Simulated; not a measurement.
# Tl2CdSnLi4, r2SCAN: a self-consistent calculation at fixed positions

Program: an electronic-structure code (development build), plane waves with its own PAW datasets. The cell is a known structure type with other elements put in, at an estimated volume. It was generated, and needn't be a real material.

## Input

Lengths are in Å, energies in eV and positions fractional. Keys for the starting density, mixing and convergence are left out.

```yaml
crystal:
  lattice:
    - [-3.640906, 3.640906, 3.118906]
    - [3.640906, -3.640906, 3.118906]
    - [3.640906, 3.640906, -3.118906]
  atoms:
    - { symbol: Tl, position: [0.5, 0.0, 0.5] }
    - { symbol: Tl, position: [0.0, 0.5, 0.5] }
    - { symbol: Cd, position: [0.5, 0.5, 0.0] }
    - { symbol: Sn, position: [0.0, 0.0, 0.0] }
    - { symbol: Li, position: [0.42166, 0.42166, 0.36418] }
    - { symbol: Li, position: [0.57834, 0.94252, 0.0] }
    - { symbol: Li, position: [0.05748, 0.05748, 0.63582] }
    - { symbol: Li, position: [0.94252, 0.57834, 0.0] }
kpoints:
  mp_grid: { grid: [4, 4, 4], shift: [0.5, 0.5, 0.5] }
magnetization:
  spin_polarized: false
scf:
  occupations: { method: fermi_dirac }
  lower_state_search: "off"
hamiltonian:
  pseudopotentials: { kind: paw }
  xc: r2scan
basis:
  ecutwfc: 500
```

## Result

- Free energy: -38044.2789 eV per cell, -4755.5349 eV per atom (its zero depends on the PAW datasets)
- Energy extrapolated to zero smearing: -38044.2158 eV per cell
- Valence electrons: 72
- k-points at the start of the run: 11
- Spin: not polarised

Electrons near each atom are the smooth valence density's integral over a sphere (radii in Å: Tl 1.40, Cd 1.40, Sn 1.40, Li 1.40). The spheres may overlap, only waves up to 11 Å⁻¹ are summed, and the values aren't ionic charges.

| Atom | Electrons |
|---|---|
| Tl 1 | 11.30 |
| Tl 2 | 11.30 |
| Cd 3 | 18.80 |
| Sn 4 | 12.39 |
| Li 5 | 2.83 |
| Li 6 | 2.83 |
| Li 7 | 2.83 |
| Li 8 | 2.83 |

Long-wave Fourier components of the smooth valence density, as its integral over the cell times exp(-iG·r), in electrons:

| h k l | d, Å | Re | Im |
|---|---|---|---|
| 1 -1 0 | 5.149 | 9.77 | 0.00 |
| 0 0 1 | 5.149 | 9.77 | 0.00 |
| 1 0 -1 | 4.737 | -5.51 | 0.00 |
| 0 1 0 | 4.737 | -5.51 | 0.00 |
| 0 1 -1 | 4.737 | -5.51 | 0.00 |
| 1 0 0 | 4.737 | -5.51 | 0.00 |
| 1 -1 1 | 3.641 | 35.9 | 0.00 |
| 1 -1 -1 | 3.641 | 35.9 | 0.00 |
| 1 1 -1 | 3.119 | 29.3 | 0.00 |
| 2 -1 0 | 2.887 | -5.34 | -4.89 |
| 0 1 1 | 2.887 | -5.34 | 4.89 |
| 0 1 -2 | 2.887 | -5.34 | 4.89 |
| 1 0 1 | 2.887 | -5.34 | 4.89 |
| 1 0 -2 | 2.887 | -5.34 | 4.89 |

This state isn't known to be the ground state.
